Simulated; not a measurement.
# S4Sb3InI4, a composed functional: a self-consistent calculation at fixed positions

Program: an electronic-structure code (development build), plane waves with its own PAW datasets. The cell is a crystal's, with a point defect. It was generated, and needn't be a real material.

## Input

Lengths are in Å, energies in eV and positions fractional. Keys for the starting density, mixing and convergence are left out.

```yaml
crystal:
  lattice:
    - [8.446215, 0.010812, 0.005307]
    - [0.012856, 10.027707, 0.001992]
    - [0.002554, 0.000806, 4.060777]
  atoms:
    - { symbol: S, position: [0.847539, 0.051301, 0.255586] }
    - { symbol: S, position: [0.15872, 0.939166, 0.745427] }
    - { symbol: S, position: [0.3407, 0.471766, 0.264113] }
    - { symbol: S, position: [0.665271, 0.545961, 0.751217] }
    - { symbol: Sb, position: [0.112215, 0.107926, 0.240319] }
    - { symbol: Sb, position: [0.884022, 0.873762, 0.747349] }
    - { symbol: In, position: [0.618096, 0.368236, 0.238278] }
    - { symbol: Sb, position: [0.381844, 0.62439, 0.749023] }
    - { symbol: I, position: [0.511359, 0.839268, 0.245991] }
    - { symbol: I, position: [0.496121, 0.167203, 0.750888] }
    - { symbol: I, position: [0.009612, 0.66104, 0.258244] }
    - { symbol: I, position: [0.005282, 0.313251, 0.777357] }
kpoints:
  mp_grid: { grid: [2, 2, 5], shift: [0.5, 0.0, 0.5] }
magnetization:
  spin_polarized: false
scf:
  occupations: { method: fermi_dirac, width: 0.0259 }
  lower_state_search: "off"
hamiltonian:
  pseudopotentials: { kind: paw }
  xc: { exchange: { slater: 0.87, rpw86: 0.13 }, correlation: pbe }
basis:
  ecutwfc: 420
```

## Result

- Free energy: -57136.1852 eV per cell, -4761.3488 eV per atom (its zero depends on the PAW datasets)
- Energy extrapolated to zero smearing: -57136.1851 eV per cell
- Valence electrons: 150
- k-points at the start of the run: 10
- Spin: not polarised

Electrons near each atom are the smooth valence density's integral over a sphere (radii in Å: S 1.32, Sb 1.40, In 1.40, I 1.40). The spheres may overlap, only waves up to 11 Å⁻¹ are summed, and the values aren't ionic charges.

| Atom | Electrons |
|---|---|
| S 1 | 5.31 |
| S 2 | 5.26 |
| S 3 | 5.27 |
| S 4 | 5.13 |
| Sb 5 | 13.08 |
| Sb 6 | 12.94 |
| In 7 | 11.28 |
| Sb 8 | 12.97 |
| I 9 | 15.01 |
| I 10 | 14.99 |
| I 11 | 15.00 |
| I 12 | 15.02 |

Long-wave Fourier components of the smooth valence density, as its integral over the cell times exp(-iG·r), in electrons:

| h k l | d, Å | Re | Im |
|---|---|---|---|
| 0 1 0 | 10.028 | 4.00 | 1.57 |
| 1 0 0 | 8.446 | 2.17 | -1.79 |
| 1 1 0 | 6.468 | 8.40 | 0.78 |
| 1 -1 0 | 6.452 | 7.87 | 2.58 |
| 0 2 0 | 5.014 | -12.5 | -3.89 |
| 1 2 0 | 4.316 | -23.1 | -3.17 |
| 1 -2 0 | 4.307 | 21.7 | -0.59 |
| 2 0 0 | 4.223 | 49.0 | -1.75 |
| 0 0 1 | 4.061 | 2.42 | 1.37 |
| 2 1 0 | 3.896 | -18.7 | -3.58 |
| 2 -1 0 | 3.889 | 24.6 | 0.19 |
| 0 1 1 | 3.764 | 9.67 | -3.88 |
| 0 1 -1 | 3.763 | -10.1 | -2.45 |
| 1 0 1 | 3.662 | 0.94 | -1.15 |

This state isn't known to be the ground state.
